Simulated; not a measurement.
# O6Sr2CuTe, PBE: a self-consistent calculation at fixed positions

Program: an electronic-structure code (development build), plane waves with its own PAW datasets. The cell is strained, with displaced atoms. It was generated, and needn't be a real material.

## Input

Lengths are in Å, energies in eV and positions fractional. Keys for the starting density, mixing and convergence are left out.

```yaml
crystal:
  lattice:
    - [0.025821, 5.424142, -0.049215]
    - [5.320539, 0.025821, 0.056175]
    - [2.629393, 2.763343, -4.229986]
  atoms:
    - { symbol: O, position: [0.200086, 0.302521, 0.971222] }
    - { symbol: O, position: [0.271576, 0.788456, 0.029179] }
    - { symbol: O, position: [0.784284, 0.721045, 0.983033] }
    - { symbol: O, position: [0.671131, 0.285893, 0.014035] }
    - { symbol: O, position: [0.303811, 0.211479, 0.436106] }
    - { symbol: O, position: [0.716107, 0.696201, 0.558873] }
    - { symbol: Sr, position: [0.702673, 0.282696, 0.474597] }
    - { symbol: Sr, position: [0.228078, 0.742012, 0.526129] }
    - { symbol: Cu, position: [0.952519, 0.993594, 0.999522] }
    - { symbol: Te, position: [0.47043, 0.500123, 0.013405] }
kpoints:
  mp_grid: { grid: [4, 4, 4], shift: [0.5, 0.5, 0.0] }
magnetization:
  spin_polarized: false
scf:
  occupations: { method: fermi_dirac }
  lower_state_search: "off"
hamiltonian:
  pseudopotentials: { kind: paw }
  xc: pbe
basis:
  ecutwfc: 420
```

## Result

- Free energy: -24095.7367 eV per cell, -2409.5737 eV per atom (its zero depends on the PAW datasets)
- Energy extrapolated to zero smearing: -24095.6757 eV per cell
- Valence electrons: 91
- k-points at the start of the run: 32
- Spin: not polarised

Electrons near each atom are the smooth valence density's integral over a sphere (radii in Å: O 0.95, Sr 1.40, Cu 1.40, Te 1.40). The spheres may overlap, only waves up to 11 Å⁻¹ are summed, and the values aren't ionic charges.

| Atom | Electrons |
|---|---|
| O 1 | 5.74 |
| O 2 | 5.75 |
| O 3 | 5.82 |
| O 4 | 6.16 |
| O 5 | 5.83 |
| O 6 | 5.75 |
| Sr 7 | 8.13 |
| Sr 8 | 8.16 |
| Cu 9 | 18.96 |
| Te 10 | 16.62 |

Long-wave Fourier components of the smooth valence density, as its integral over the cell times exp(-iG·r), in electrons:

| h k l | d, Å | Re | Im |
|---|---|---|---|
| 1 0 1 | 4.605 | 5.25 | 4.90 |
| 0 1 0 | 4.547 | -0.28 | 0.84 |
| 1 0 0 | 4.529 | -0.35 | 2.18 |
| 0 1 1 | 4.462 | -0.96 | 0.20 |
| 0 0 1 | 4.232 | 26.1 | -0.93 |
| 1 1 1 | 3.817 | 23.1 | 4.24 |
| 1 -1 0 | 3.779 | 24.0 | -3.60 |
| 1 -1 1 | 2.858 | 21.2 | 9.53 |
| 1 1 0 | 2.837 | 21.9 | 5.45 |
| 1 1 2 | 2.831 | 21.7 | -0.75 |
| 1 -1 -1 | 2.781 | 23.7 | 6.31 |
| 2 0 1 | 2.712 | 21.5 | 9.38 |
| 0 2 1 | 2.660 | 22.1 | 8.47 |
| 1 0 2 | 2.522 | 5.07 | 4.35 |

This state isn't known to be the ground state.
